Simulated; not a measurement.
# Os2Hf2, HSE06: a self-consistent calculation at fixed positions

Program: an electronic-structure code (development build), plane waves with its own PAW datasets. The cell is strained, with displaced atoms. It was generated, and needn't be a real material.

## Input

Lengths are in Å, energies in eV and positions fractional. Keys for the starting density, mixing and convergence are left out.

```yaml
crystal:
  lattice:
    - [3.191426, 0.071329, -3.139833]
    - [0.029305, 3.105182, -0.042023]
    - [3.216547, -0.012718, 3.164954]
  atoms:
    - { symbol: Os, position: [0.996011, 0.507667, 0.521037], spin: 2.0 }
    - { symbol: Os, position: [0.501819, 0.51907, 0.996935], spin: 2.0 }
    - { symbol: Hf, position: [0.008798, 0.006581, 0.997843] }
    - { symbol: Hf, position: [0.490778, 0.007965, 0.504174] }
kpoints:
  mp_grid: { grid: [2, 4, 2], shift: [0, 0, 0] }
magnetization:
  spin_polarized: true
scf:
  occupations: { method: fermi_dirac }
hamiltonian:
  pseudopotentials: { kind: paw }
  xc: hse06
basis:
  ecutwfc: 420
```

## Result

The hybrid ran on the mesh above. Its free energy and density were then corrected to a 4×6×4 mesh, by adding the change that a PBE run showed between the two meshes.

- Free energy: -54217.6074 eV per cell, -13554.4019 eV per atom (its zero depends on the PAW datasets)
- Valence electrons: 84
- k-points at the start of the run: 12
- Spin: collinear
- Total spin moment of the cell: about 0.3 μB

Electrons near each atom are the smooth valence density's integral over a sphere (radii in Å: Os 1.40, Hf 1.40). The spheres may overlap, only waves up to 11 Å⁻¹ are summed, and the values aren't ionic charges. The spin moments are the program's own, from other spheres that don't overlap.

| Atom | Electrons | Spin moment, μB |
|---|---|---|
| Os 1 | 15.20 | 0.20 |
| Os 2 | 15.19 | 0.19 |
| Hf 3 | 24.46 | -0.02 |
| Hf 4 | 24.44 | -0.02 |

Long-wave Fourier components of the smooth valence density, as its integral over the cell times exp(-iG·r), in electrons:

| h k l | d, Å | Re | Im |
|---|---|---|---|
| 0 0 1 | 4.512 | 0.11 | 2.74 |
| 1 0 0 | 4.475 | 0.00 | -1.97 |
| 1 0 1 | 3.204 | 16.9 | 0.80 |
| 1 0 -1 | 3.151 | 16.8 | -0.95 |
| 0 1 0 | 3.104 | 16.8 | -0.04 |
| 1 1 0 | 2.590 | -0.14 | -2.46 |
| 0 1 -1 | 2.565 | 0.03 | 1.21 |
| 0 1 1 | 2.550 | -0.04 | 0.16 |
| 1 -1 0 | 2.513 | 0.06 | -1.59 |
| 0 0 2 | 2.256 | 39.8 | -1.75 |
| 1 1 1 | 2.250 | 39.8 | -3.05 |
| 1 1 -1 | 2.242 | 39.6 | -1.29 |
| 2 0 0 | 2.237 | 39.5 | 0.24 |
| 1 -1 1 | 2.209 | 38.9 | 1.51 |

This state isn't known to be the ground state.
